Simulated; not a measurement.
# Na4Ag2Pd2, LDA with spin-orbit coupling: a self-consistent calculation at fixed positions

Program: an electronic-structure code (development build), plane waves with its own PAW datasets. The cell is a known structure type with other elements put in, at an estimated volume. It was generated, and needn't be a real material.

## Input

Lengths are in Å, energies in eV and positions fractional. Keys for the starting density, mixing and convergence are left out.

```yaml
crystal:
  lattice:
    - [4.244972, 3.554379, 0.0]
    - [4.244972, -3.554379, 0.0]
    - [0.0, 0.0, -5.399179]
  atoms:
    - { symbol: Na, position: [0.683, 0.963, 0.722] }
    - { symbol: Na, position: [0.317, 0.037, 0.222] }
    - { symbol: Na, position: [0.963, 0.683, 0.278] }
    - { symbol: Na, position: [0.037, 0.317, 0.778] }
    - { symbol: Ag, position: [0.5052, 0.5052, 0.0] }
    - { symbol: Ag, position: [0.4948, 0.4948, 0.5] }
    - { symbol: Pd, position: [0.2158, 0.7842, 0.75], spin: 1, spin_axis: [0.0, 0.0, -1.0] }
    - { symbol: Pd, position: [0.7842, 0.2158, 0.25], spin: 1, spin_axis: [0.0, 0.0, -1.0] }
kpoints:
  mp_grid: { grid: [4, 4, 4], shift: [0.0, 0.0, 0.5] }
magnetization:
  noncollinear: true
  spin_orbit: true
scf:
  occupations: { method: fermi_dirac }
hamiltonian:
  pseudopotentials: { kind: paw_fr }
  xc: lda
basis:
  ecutwfc: 420
```

## Result

- Free energy: -34479.7422 eV per cell, -4309.9678 eV per atom (its zero depends on the PAW datasets)
- Energy extrapolated to zero smearing: -34479.7067 eV per cell
- Valence electrons: 110
- k-points at the start of the run: 28
- Spin: spinor wavefunctions, with every site's spin moment under 0.01 μB

Electrons near each atom are the smooth valence density's integral over a sphere (radii in Å: Na 1.40, Ag 1.40, Pd 1.40). The spheres may overlap, only waves up to 11 Å⁻¹ are summed, and the values aren't ionic charges.

| Atom | Electrons |
|---|---|
| Na 1 | 8.36 |
| Na 2 | 8.36 |
| Na 3 | 8.36 |
| Na 4 | 8.36 |
| Ag 5 | 18.31 |
| Ag 6 | 18.31 |
| Pd 7 | 17.39 |
| Pd 8 | 17.39 |

Long-wave Fourier components of the smooth valence density, as its integral over the cell times exp(-iG·r), in electrons:

| h k l | d, Å | Re | Im |
|---|---|---|---|
| 0 1 0 | 5.450 | -17.5 | 0.00 |
| 1 0 0 | 5.450 | -17.5 | 0.00 |
| 1 1 0 | 4.245 | 41.2 | 0.00 |
| 0 1 1 | 3.836 | -17.1 | -1.94 |
| 0 1 -1 | 3.836 | 17.1 | -1.94 |
| 1 0 1 | 3.836 | 17.1 | -1.94 |
| 1 0 -1 | 3.836 | -17.1 | -1.94 |
| 1 -1 0 | 3.554 | -1.15 | 0.00 |
| 1 1 1 | 3.337 | 0.00 | -5.61 |
| 1 1 -1 | 3.337 | 0.00 | -5.61 |
| 1 -1 1 | 2.969 | -16.0 | 0.00 |
| 1 -1 -1 | 2.969 | 16.0 | 0.00 |
| 0 2 0 | 2.725 | 6.67 | 0.00 |
| 2 0 0 | 2.725 | 6.67 | 0.00 |

This state isn't known to be the ground state.
